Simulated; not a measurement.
# Eu2Ag8Sb4, PBE: a self-consistent calculation at fixed positions

Program: an electronic-structure code (development build), plane waves with its own PAW datasets. The cell is a slab in vacuum. It was generated, and needn't be a real material.

## Input

Lengths are in Å, energies in eV and positions fractional. Keys for the starting density, mixing and convergence are left out.

```yaml
crystal:
  lattice:
    - [16.965391, 0.0, 0.0]
    - [0.80974, 4.862476, 0.0]
    - [0.0, 0.0, 14.276327]
  atoms:
    - { symbol: Eu, position: [0.842931, 0.898985, 0.056648] }
    - { symbol: Eu, position: [0.334882, 0.668838, 0.184907] }
    - { symbol: Ag, position: [0.041576, 0.832428, 0.036909] }
    - { symbol: Ag, position: [0.554806, 0.569762, 0.164675] }
    - { symbol: Ag, position: [0.618701, 0.03209, 0.072746] }
    - { symbol: Ag, position: [0.123653, 0.817252, 0.22157] }
    - { symbol: Ag, position: [0.982574, 0.311753, 0.134028] }
    - { symbol: Ag, position: [0.492088, 0.087081, 0.269488] }
    - { symbol: Ag, position: [0.195226, 0.235864, 0.101561] }
    - { symbol: Ag, position: [0.694136, 0.020107, 0.25414] }
    - { symbol: Sb, position: [0.216322, 0.701277, 0.011047] }
    - { symbol: Sb, position: [0.713969, 0.503008, 0.1554] }
    - { symbol: Sb, position: [0.445613, 0.085056, 0.08378] }
    - { symbol: Sb, position: [0.956558, 0.86774, 0.232179] }
kpoints:
  mp_grid: { grid: [1, 4, 1], shift: [0.0, 0.0, 0.0] }
magnetization:
  spin_polarized: false
scf:
  occupations: { method: fermi_dirac }
  lower_state_search: "off"
hamiltonian:
  pseudopotentials: { kind: paw }
  xc: pbe
basis:
  ecutwfc: 420
```

## Result

- Free energy: -104177.3394 eV per cell, -7441.2385 eV per atom (its zero depends on the PAW datasets)
- Energy extrapolated to zero smearing: -104176.3455 eV per cell
- Valence electrons: 246
- k-points at the start of the run: 3
- Spin: not polarised

Electrons near each atom are the smooth valence density's integral over a sphere (radii in Å: Eu 1.40, Ag 1.40, Sb 1.40). The spheres may overlap, only waves up to 11 Å⁻¹ are summed, and the values aren't ionic charges.

| Atom | Electrons |
|---|---|
| Eu 1 | 14.68 |
| Eu 2 | 14.67 |
| Ag 3 | 17.93 |
| Ag 4 | 17.97 |
| Ag 5 | 17.92 |
| Ag 6 | 17.90 |
| Ag 7 | 17.98 |
| Ag 8 | 17.91 |
| Ag 9 | 17.96 |
| Ag 10 | 17.91 |
| Sb 11 | 13.03 |
| Sb 12 | 13.07 |
| Sb 13 | 13.01 |
| Sb 14 | 13.04 |

Long-wave Fourier components of the smooth valence density, as its integral over the cell times exp(-iG·r), in electrons:

| h k l | d, Å | Re | Im |
|---|---|---|---|
| 1 0 0 | 16.735 | 0.68 | 0.63 |
| 0 0 1 | 14.276 | 131 | -165 |
| 1 0 1 | 10.861 | 23.0 | 2.38 |
| 1 0 -1 | 10.861 | 5.32 | -19.3 |
| 2 0 0 | 8.367 | 23.1 | -41.7 |
| 2 0 1 | 7.219 | -22.5 | -44.0 |
| 2 0 -1 | 7.219 | 31.9 | -0.22 |
| 0 0 2 | 7.138 | -26.9 | -122 |
| 1 0 2 | 6.566 | 22.0 | -18.3 |
| 1 0 -2 | 6.566 | 22.4 | -10.1 |
| 3 0 0 | 5.578 | 4.32 | 7.52 |
| 2 0 2 | 5.431 | -32.3 | -5.02 |
| 2 0 -2 | 5.431 | 4.49 | 14.1 |
| 3 0 1 | 5.196 | -0.90 | 6.07 |

This state isn't known to be the ground state.
